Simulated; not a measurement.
# Ag2Dy2, RPBE: a self-consistent calculation at fixed positions

Program: an electronic-structure code (development build), plane waves with its own PAW datasets. The cell is a slab in vacuum. It was generated, and needn't be a real material.

## Input

Lengths are in Å, energies in eV and positions fractional. Keys for the starting density, mixing and convergence are left out.

```yaml
crystal:
  lattice:
    - [5.207284, 0.0, 0.0]
    - [-2.647431, -4.596716, 0.0]
    - [0.0, 0.0, 20.03801502]
  atoms:
    - { symbol: Ag, position: [0.943927, 0.105532, 0.42419371], spin: 0.0 }
    - { symbol: Ag, position: [0.547115, 0.431846, 0.54200954], spin: 0.0 }
    - { symbol: Dy, position: [0.27513, 0.767067, 0.4761472], spin: 5.0 }
    - { symbol: Dy, position: [0.953361, 0.134654, 0.57580629], spin: -5.0 }
kpoints:
  mp_grid: { grid: [4, 4, 1], shift: [0.0, 0.0, 0.0] }
magnetization:
  spin_polarized: true
scf:
  occupations: { method: fermi_dirac }
hamiltonian:
  pseudopotentials: { kind: paw }
  xc: rpbe
efield:
  axis: 3
  dipole_correction: true
basis:
  ecutwfc: 420
```

## Result

- Free energy: -36429.6893 eV per cell, -9107.4223 eV per atom (its zero depends on the PAW datasets)
- Energy extrapolated to zero smearing: -36429.5537 eV per cell
- Valence electrons: 78
- k-points at the start of the run: 10
- Spin: collinear
- Total spin moment of the cell: about 0.0 μB

Electrons near each atom are the smooth valence density's integral over a sphere (radii in Å: Ag 1.40, Dy 1.40). The spheres may overlap, only waves up to 11 Å⁻¹ are summed, and the values aren't ionic charges. The spin moments are the program's own, from other spheres that don't overlap.

| Atom | Electrons | Spin moment, μB |
|---|---|---|
| Ag 1 | 18.00 | 0.00 |
| Ag 2 | 18.06 | 0.00 |
| Dy 3 | 17.71 | 4.47 |
| Dy 4 | 17.78 | -4.43 |

Long-wave Fourier components of the smooth valence density, as its integral over the cell times exp(-iG·r), in electrons:

| h k l | d, Å | Re | Im |
|---|---|---|---|
| 0 0 1 | 20.038 | -71.9 | 2.36 |
| 0 0 2 | 10.019 | 55.5 | -4.18 |
| 0 0 3 | 6.679 | -33.3 | 5.15 |
| 0 0 4 | 5.010 | 11.0 | -5.19 |
| 0 1 0 | 4.597 | 10.1 | -12.4 |
| 1 -1 0 | 4.549 | 11.0 | 17.9 |
| 1 0 0 | 4.512 | 12.1 | -0.93 |
| 0 1 1 | 4.480 | -3.19 | 5.01 |
| 0 1 -1 | 4.480 | -12.9 | 14.8 |
| 1 -1 1 | 4.436 | -6.60 | -10.6 |
| 1 -1 -1 | 4.436 | -11.5 | -19.6 |
| 1 0 1 | 4.402 | -12.3 | -1.48 |
| 1 0 -1 | 4.402 | -6.36 | 5.47 |
| 0 1 2 | 4.178 | -6.67 | 5.90 |

This state isn't known to be the ground state. An open f shell has many self-consistent states, and a run often ends in a higher one.
